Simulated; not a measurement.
# K8F24Rh4Na4, r2SCAN: a self-consistent calculation at fixed positions

Program: an electronic-structure code (development build), plane waves with its own PAW datasets. The cell is a slab in vacuum. It was generated, and needn't be a real material.

## Input

Lengths are in Å, energies in eV and positions fractional. Keys for the starting density, mixing and convergence are left out.

```yaml
crystal:
  lattice:
    - [5.884485, 0.0, 0.0]
    - [2.939404, 5.099744, 0.0]
    - [0.0, 0.0, 27.233887]
  atoms:
    - { symbol: K, position: [0.524291, 0.610081, 0.147826] }
    - { symbol: K, position: [0.87392, 0.867664, 0.325173] }
    - { symbol: K, position: [0.23133, 0.233044, 0.502974] }
    - { symbol: K, position: [0.557158, 0.516172, 0.684722] }
    - { symbol: K, position: [0.870174, 0.860993, 0.078581] }
    - { symbol: K, position: [0.276154, 0.183954, 0.241074] }
    - { symbol: K, position: [0.560121, 0.512517, 0.420784] }
    - { symbol: K, position: [0.871406, 0.858809, 0.595442] }
    - { symbol: F, position: [0.360028, 0.367846, 0.073615] }
    - { symbol: F, position: [0.7297, 0.699628, 0.254303] }
    - { symbol: F, position: [0.007324, 0.027126, 0.418812] }
    - { symbol: F, position: [0.383565, 0.357399, 0.589165] }
    - { symbol: F, position: [0.10345, 0.498944, 0.139744] }
    - { symbol: F, position: [0.400664, 0.856024, 0.324078] }
    - { symbol: F, position: [0.714126, 0.166035, 0.507046] }
    - { symbol: F, position: [0.007353, 0.531505, 0.675218] }
    - { symbol: F, position: [0.039882, 0.070962, 0.15858] }
    - { symbol: F, position: [0.357766, 0.395128, 0.333228] }
    - { symbol: F, position: [0.757338, 0.719604, 0.507844] }
    - { symbol: F, position: [0.070784, 0.054756, 0.677276] }
    - { symbol: F, position: [0.40473, 0.873138, 0.065436] }
    - { symbol: F, position: [0.700462, 0.186542, 0.244312] }
    - { symbol: F, position: [0.030942, 0.55541, 0.415819] }
    - { symbol: F, position: [0.358626, 0.905737, 0.592378] }
    - { symbol: F, position: [0.551194, 0.042844, 0.15105] }
    - { symbol: F, position: [0.813436, 0.408002, 0.33061] }
    - { symbol: F, position: [0.18749, 0.714225, 0.509844] }
    - { symbol: F, position: [0.51087, 0.074933, 0.686426] }
    - { symbol: F, position: [0.835977, 0.446609, 0.062631] }
    - { symbol: F, position: [0.22509, 0.709748, 0.234402] }
    - { symbol: F, position: [0.582744, 0.042634, 0.421077] }
    - { symbol: F, position: [0.900949, 0.295689, 0.606698] }
    - { symbol: Rh, position: [0.207165, 0.20439, 0.111406] }
    - { symbol: Rh, position: [0.561196, 0.529818, 0.28856] }
    - { symbol: Rh, position: [0.918916, 0.835455, 0.452101] }
    - { symbol: Rh, position: [0.158561, 0.240727, 0.642676] }
    - { symbol: Na, position: [0.531133, 0.54843, 0.012447] }
    - { symbol: Na, position: [0.847518, 0.91035, 0.189313] }
    - { symbol: Na, position: [0.241708, 0.186781, 0.380379] }
    - { symbol: Na, position: [0.580085, 0.591408, 0.549578] }
kpoints:
  mp_grid: { grid: [4, 4, 1], shift: [0.0, 0.0, 0.0] }
magnetization:
  spin_polarized: false
scf:
  occupations: { method: cold, width: 0.0588 }
  lower_state_search: "off"
hamiltonian:
  pseudopotentials: { kind: paw }
  xc: r2scan
basis:
  ecutwfc: 500
```

## Result

- Free energy: -63410.7651 eV per cell, -1585.2691 eV per atom (its zero depends on the PAW datasets)
- Energy extrapolated to zero smearing: -63410.7673 eV per cell
- Valence electrons: 344
- k-points at the start of the run: 10
- Spin: not polarised

Electrons near each atom are the smooth valence density's integral over a sphere (radii in Å: K 1.40, F 0.96, Rh 1.40, Na 1.40). The spheres may overlap, only waves up to 11 Å⁻¹ are summed, and the values aren't ionic charges.

| Atom | Electrons |
|---|---|
| K 1 | 7.84 |
| K 2 | 7.83 |
| K 3 | 7.83 |
| K 4 | 7.80 |
| K 5 | 7.86 |
| K 6 | 7.83 |
| K 7 | 7.82 |
| K 8 | 7.83 |
| F 9 | 6.77 |
| F 10 | 6.74 |
| F 11 | 6.91 |
| F 12 | 6.68 |
| F 13 | 6.92 |
| F 14 | 6.75 |
| F 15 | 6.68 |
| F 16 | 6.86 |
| F 17 | 6.76 |
| F 18 | 6.71 |
| F 19 | 6.76 |
| F 20 | 6.88 |
| F 21 | 6.74 |
| F 22 | 6.73 |
| F 23 | 6.89 |
| F 24 | 6.72 |
| F 25 | 6.78 |
| F 26 | 6.88 |
| F 27 | 6.70 |
| F 28 | 6.68 |
| F 29 | 6.71 |
| F 30 | 6.70 |
| F 31 | 6.78 |
| F 32 | 6.93 |
| Rh 33 | 17.03 |
| Rh 34 | 16.88 |
| Rh 35 | 17.46 |
| Rh 36 | 17.98 |
| Na 37 | 8.33 |
| Na 38 | 9.11 |
| Na 39 | 8.63 |
| Na 40 | 8.75 |

Long-wave Fourier components of the smooth valence density, as its integral over the cell times exp(-iG·r), in electrons:

| h k l | d, Å | Re | Im |
|---|---|---|---|
| 0 0 1 | 27.234 | -82.0 | -93.7 |
| 0 0 2 | 13.617 | 8.49 | -75.7 |
| 0 0 3 | 9.078 | 16.9 | -16.6 |
| 0 0 4 | 6.809 | -32.7 | -1.71 |
| 0 0 5 | 5.447 | -31.6 | -37.4 |
| 0 1 0 | 5.100 | -3.75 | -8.88 |
| 1 0 0 | 5.098 | -3.81 | -5.03 |
| 1 1 0 | 5.096 | -15.1 | -6.29 |
| 0 1 1 | 5.013 | 7.98 | -3.52 |
| 0 1 -1 | 5.013 | -20.4 | -4.51 |
| 1 0 1 | 5.011 | -5.73 | 3.37 |
| 1 0 -1 | 5.011 | -24.0 | -21.7 |
| 1 1 1 | 5.009 | 11.1 | -19.4 |
| 1 1 -1 | 5.009 | -11.2 | -7.41 |

This state isn't known to be the ground state.
